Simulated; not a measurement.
# Cd2B4H4, a composed functional: a self-consistent calculation at fixed positions

Program: an electronic-structure code (development build), plane waves with its own PAW datasets. The cell is a known structure type with other elements put in, at an estimated volume, with no exact symmetry. It was generated, and needn't be a real material.

## Input

Lengths are in Å, energies in eV and positions fractional. Keys for the starting density, mixing and convergence are left out.

```yaml
crystal:
  lattice:
    - [5.50674881, -0.00403484, -0.03039067]
    - [-0.00403484, 5.40338569, -0.09143576]
    - [-0.01659817, -0.04993784, 3.01532089]
  atoms:
    - { symbol: Cd, position: [0.997077, 0.018453, 0.014064] }
    - { symbol: Cd, position: [0.51213, 0.519653, 0.984488] }
    - { symbol: B, position: [0.394887, 0.887174, 0.045037] }
    - { symbol: B, position: [0.118236, 0.379429, 0.02419] }
    - { symbol: B, position: [0.611517, 0.124916, 0.98101] }
    - { symbol: B, position: [0.884031, 0.617162, 0.014909] }
    - { symbol: H, position: [0.170771, 0.665314, 0.5158] }
    - { symbol: H, position: [0.314492, 0.172508, 0.497274] }
    - { symbol: H, position: [0.813998, 0.337712, 0.53264] }
    - { symbol: H, position: [0.666664, 0.843576, 0.505343] }
kpoints:
  mp_grid: { grid: [3, 4, 6], shift: [0.0, 0.0, 0.5] }
magnetization:
  spin_polarized: false
scf:
  occupations: { method: cold, width: 0.1379 }
  lower_state_search: "off"
hamiltonian:
  pseudopotentials: { kind: paw }
  xc: { exchange: slater, correlation: none }
basis:
  ecutwfc: 420
```

## Result

- Free energy: -16594.1499 eV per cell, -1659.4150 eV per atom (its zero depends on the PAW datasets)
- Energy extrapolated to zero smearing: -16594.1480 eV per cell
- Valence electrons: 56
- k-points at the start of the run: 36
- Spin: not polarised

Electrons near each atom are the smooth valence density's integral over a sphere (radii in Å: Cd 1.40, B 1.15, H 0.66). The spheres may overlap, only waves up to 11 Å⁻¹ are summed, and the values aren't ionic charges.

| Atom | Electrons |
|---|---|
| Cd 1 | 19.26 |
| Cd 2 | 19.31 |
| B 3 | 2.68 |
| B 4 | 2.66 |
| B 5 | 2.66 |
| B 6 | 2.64 |
| H 7 | 0.46 |
| H 8 | 0.47 |
| H 9 | 0.48 |
| H 10 | 0.48 |

Long-wave Fourier components of the smooth valence density, as its integral over the cell times exp(-iG·r), in electrons:

| h k l | d, Å | Re | Im |
|---|---|---|---|
| 1 0 0 | 5.506 | -0.13 | 1.69 |
| 0 1 0 | 5.401 | 0.01 | -0.07 |
| 1 -1 0 | 3.859 | 26.1 | 2.75 |
| 1 1 0 | 3.853 | 25.7 | -4.53 |
| 0 0 1 | 3.014 | 29.8 | -0.24 |
| 2 0 0 | 2.753 | 24.4 | -1.61 |
| 0 2 0 | 2.701 | 23.4 | -5.83 |
| 0 1 -1 | 2.670 | 0.01 | 2.29 |
| 1 0 -1 | 2.656 | 0.46 | 3.47 |
| 1 0 1 | 2.632 | -0.44 | -1.02 |
| 0 1 1 | 2.595 | -0.02 | -2.21 |
| 2 -1 0 | 2.455 | 0.96 | 1.85 |
| 2 1 0 | 2.451 | -0.34 | 2.36 |
| 1 -2 0 | 2.426 | -0.76 | 1.06 |

This state isn't known to be the ground state.
